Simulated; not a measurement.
# HSiGaCa, r2SCAN: a self-consistent calculation at fixed positions

Program: an electronic-structure code (development build), plane waves with its own PAW datasets. The cell is strained, with displaced atoms. It was generated, and needn't be a real material.

## Input

Lengths are in Å, energies in eV and positions fractional. Keys for the starting density, mixing and convergence are left out.

```yaml
crystal:
  lattice:
    - [4.20588, -0.005533, 0.007444]
    - [-2.107732, 3.556097, 0.012816]
    - [0.008666, 0.022232, 4.81359]
  atoms:
    - { symbol: H, position: [0.660175, 0.329267, 0.919438] }
    - { symbol: Si, position: [0.325657, 0.655712, 0.423649] }
    - { symbol: Ga, position: [0.684075, 0.336407, 0.556391] }
    - { symbol: Ca, position: [0.007773, 0.006551, 0.000107] }
kpoints:
  mp_grid: { grid: [5, 5, 4], shift: [0.5, 0.5, 0.0] }
magnetization:
  spin_polarized: false
scf:
  occupations: { method: fermi_dirac, width: 0.0748 }
  lower_state_search: "off"
hamiltonian:
  pseudopotentials: { kind: paw }
  xc: r2scan
basis:
  ecutwfc: 500
```

## Result

- Free energy: -6268.7170 eV per cell, -1567.1793 eV per atom (its zero depends on the PAW datasets)
- Energy extrapolated to zero smearing: -6268.7170 eV per cell
- Valence electrons: 28
- k-points at the start of the run: 51
- Spin: not polarised

Electrons near each atom are the smooth valence density's integral over a sphere (radii in Å: H 0.66, Si 1.40, Ga 1.40, Ca 1.40). The spheres may overlap, only waves up to 11 Å⁻¹ are summed, and the values aren't ionic charges.

| Atom | Electrons |
|---|---|
| H 1 | 0.68 |
| Si 2 | 3.35 |
| Ga 3 | 12.24 |
| Ca 4 | 8.38 |

Long-wave Fourier components of the smooth valence density, as its integral over the cell times exp(-iG·r), in electrons:

| h k l | d, Å | Re | Im |
|---|---|---|---|
| 0 0 1 | 4.813 | -4.26 | 3.07 |
| 1 -1 0 | 3.624 | -0.61 | -7.36 |
| 1 0 0 | 3.615 | 1.10 | 7.92 |
| 0 1 0 | 3.553 | -0.15 | -8.03 |
| 1 0 1 | 2.902 | 5.28 | -7.87 |
| 1 -1 -1 | 2.897 | 7.09 | 7.24 |
| 1 -1 1 | 2.893 | 13.5 | 3.80 |
| 1 0 -1 | 2.880 | 12.3 | -5.43 |
| 0 1 1 | 2.872 | 13.1 | 4.20 |
| 0 1 -1 | 2.846 | 6.45 | 7.18 |
| 0 0 2 | 2.407 | 11.1 | -4.39 |
| 2 -1 0 | 2.103 | 11.4 | -1.61 |
| 1 -2 0 | 2.066 | 11.4 | -0.38 |
| 1 1 0 | 2.062 | 11.2 | -1.21 |

This state isn't known to be the ground state.
